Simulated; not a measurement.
# NH3, r2SCAN: a self-consistent calculation at fixed positions

Program: an electronic-structure code (development build), plane waves with its own PAW datasets. The system is an isolated atom, molecule or cluster in a periodic box.

## Input

Lengths are in Å, energies in eV and positions fractional. Keys for the starting density, mixing and convergence are left out.

```yaml
crystal:
  lattice:
    - [10.962265, 0.0, 0.0]
    - [0.0, 11.348133, 0.0]
    - [0.0, 0.0, 11.445007]
  atoms:
    - { symbol: "N", position: [0.472699838, 0.54429305, 0.475331035] }
    - { symbol: H, position: [0.538876411, 0.554555886, 0.450372089] }
    - { symbol: H, position: [0.473687681, 0.445444114, 0.441673725] }
    - { symbol: H, position: [0.461123589, 0.53416363, 0.558326275] }
kpoints:
  mp_grid: { grid: [1, 1, 1], shift: [0.0, 0.0, 0.0] }
magnetization:
  spin_polarized: false
scf:
  occupations: { method: fermi_dirac }
  lower_state_search: "off"
hamiltonian:
  pseudopotentials: { kind: paw }
  xc: r2scan
basis:
  ecutwfc: 500
```

## Result

- Free energy: -431.0764 eV per cell, -107.7691 eV per atom (its zero depends on the PAW datasets)
- Energy extrapolated to zero smearing: -431.0764 eV per cell
- Valence electrons: 8
- k-points at the start of the run: 1
- Spin: not polarised

Electrons near each atom are the smooth valence density's integral over a sphere (radii in Å: N 1.02, H 0.66). The spheres may overlap, only waves up to 11 Å⁻¹ are summed, and the values aren't ionic charges.

| Atom | Electrons |
|---|---|
| N 1 | 5.59 |
| H 2 | 1.53 |
| H 3 | 0.72 |
| H 4 | 1.06 |

Long-wave Fourier components of the smooth valence density, as its integral over the cell times exp(-iG·r), in electrons:

| h k l | d, Å | Re | Im |
|---|---|---|---|
| 0 0 1 | 11.445 | -7.56 | -1.11 |
| 0 1 0 | 11.348 | -7.42 | 1.65 |
| 1 0 0 | 10.962 | -7.58 | -1.10 |
| 0 1 1 | 8.058 | 7.20 | -0.56 |
| 0 1 -1 | 8.058 | 6.84 | -2.59 |
| 1 0 1 | 7.917 | 7.05 | 2.09 |
| 1 0 -1 | 7.917 | 7.28 | -0.01 |
| 1 1 0 | 7.884 | 7.26 | -0.54 |
| 1 -1 0 | 7.884 | 6.82 | 2.58 |
| 1 1 1 | 6.493 | -6.93 | -0.44 |
| 1 1 -1 | 6.493 | -6.81 | 1.50 |
| 1 -1 1 | 6.493 | -6.18 | -3.40 |
| 1 -1 -1 | 6.493 | -6.72 | -1.49 |
| 0 0 2 | 5.723 | 6.36 | 1.97 |

This state isn't known to be the ground state.
